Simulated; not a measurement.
# Br6Ti2P2, PBE0: a self-consistent calculation at fixed positions

Program: an electronic-structure code (development build), plane waves with its own PAW datasets. The cell is a known structure type with other elements put in, then strained and with its atoms displaced. It was generated, and needn't be a real material.

## Input

Lengths are in Å, energies in eV and positions fractional. Keys for the starting density, mixing and convergence are left out.

```yaml
crystal:
  lattice:
    - [3.535266, 6.291419, 0.020323]
    - [-3.550807, 6.300392, 0.068471]
    - [-0.039979, 0.042567, 5.771168]
  atoms:
    - { symbol: Br, position: [0.17227, 0.158054, 0.248271] }
    - { symbol: Br, position: [0.855583, 0.312829, 0.791727] }
    - { symbol: Br, position: [0.666533, 0.138214, 0.221249] }
    - { symbol: Br, position: [0.837855, 0.847687, 0.761743] }
    - { symbol: Br, position: [0.156281, 0.666525, 0.258512] }
    - { symbol: Br, position: [0.292696, 0.872053, 0.743453] }
    - { symbol: Ti, position: [0.996155, 0.015577, 0.00891] }
    - { symbol: Ti, position: [0.999439, 0.001498, 0.50503] }
    - { symbol: P, position: [0.307806, 0.360211, 0.751346] }
    - { symbol: P, position: [0.654609, 0.669993, 0.225653] }
kpoints:
  mp_grid: { grid: [2, 2, 2], shift: [0, 0, 0] }
magnetization:
  spin_polarized: false
scf:
  occupations: { method: fermi_dirac }
hamiltonian:
  pseudopotentials: { kind: paw }
  xc: pbe0
basis:
  ecutwfc: 420
```

## Result

The hybrid ran on the mesh above. Its free energy and density were then corrected to a 3×3×3 mesh, by adding the change that a PBE run showed between the two meshes.

- Free energy: -23219.0810 eV per cell, -2321.9081 eV per atom (its zero depends on the PAW datasets)
- Valence electrons: 76
- k-points at the start of the run: 8
- Spin: not polarised

Electrons near each atom are the smooth valence density's integral over a sphere (radii in Å: Br 1.40, Ti 1.40, P 1.39). The spheres may overlap, only waves up to 11 Å⁻¹ are summed, and the values aren't ionic charges.

| Atom | Electrons |
|---|---|
| Br 1 | 6.15 |
| Br 2 | 6.28 |
| Br 3 | 6.16 |
| Br 4 | 6.16 |
| Br 5 | 6.11 |
| Br 6 | 6.29 |
| Ti 7 | 11.44 |
| Ti 8 | 11.13 |
| P 9 | 3.76 |
| P 10 | 3.75 |

Long-wave Fourier components of the smooth valence density, as its integral over the cell times exp(-iG·r), in electrons:

| h k l | d, Å | Re | Im |
|---|---|---|---|
| 1 1 0 | 6.295 | 22.1 | -0.07 |
| 0 1 0 | 6.181 | 25.0 | -1.34 |
| 1 0 0 | 6.169 | 24.9 | -1.13 |
| 0 0 1 | 5.770 | 2.94 | -0.30 |
| 1 1 1 | 4.285 | 2.98 | -0.01 |
| 0 1 1 | 4.259 | -1.27 | -2.01 |
| 1 0 -1 | 4.224 | 1.75 | 0.97 |
| 1 1 -1 | 4.224 | -2.32 | -2.02 |
| 1 0 1 | 4.204 | -1.36 | 4.50 |
| 0 1 -1 | 4.178 | 1.36 | -2.49 |
| 1 2 0 | 3.615 | 13.3 | -1.62 |
| 2 1 0 | 3.607 | 13.6 | -0.92 |
| 1 -1 0 | 3.543 | 14.3 | 1.67 |
| 2 2 0 | 3.148 | 1.93 | -1.58 |

This state isn't known to be the ground state.
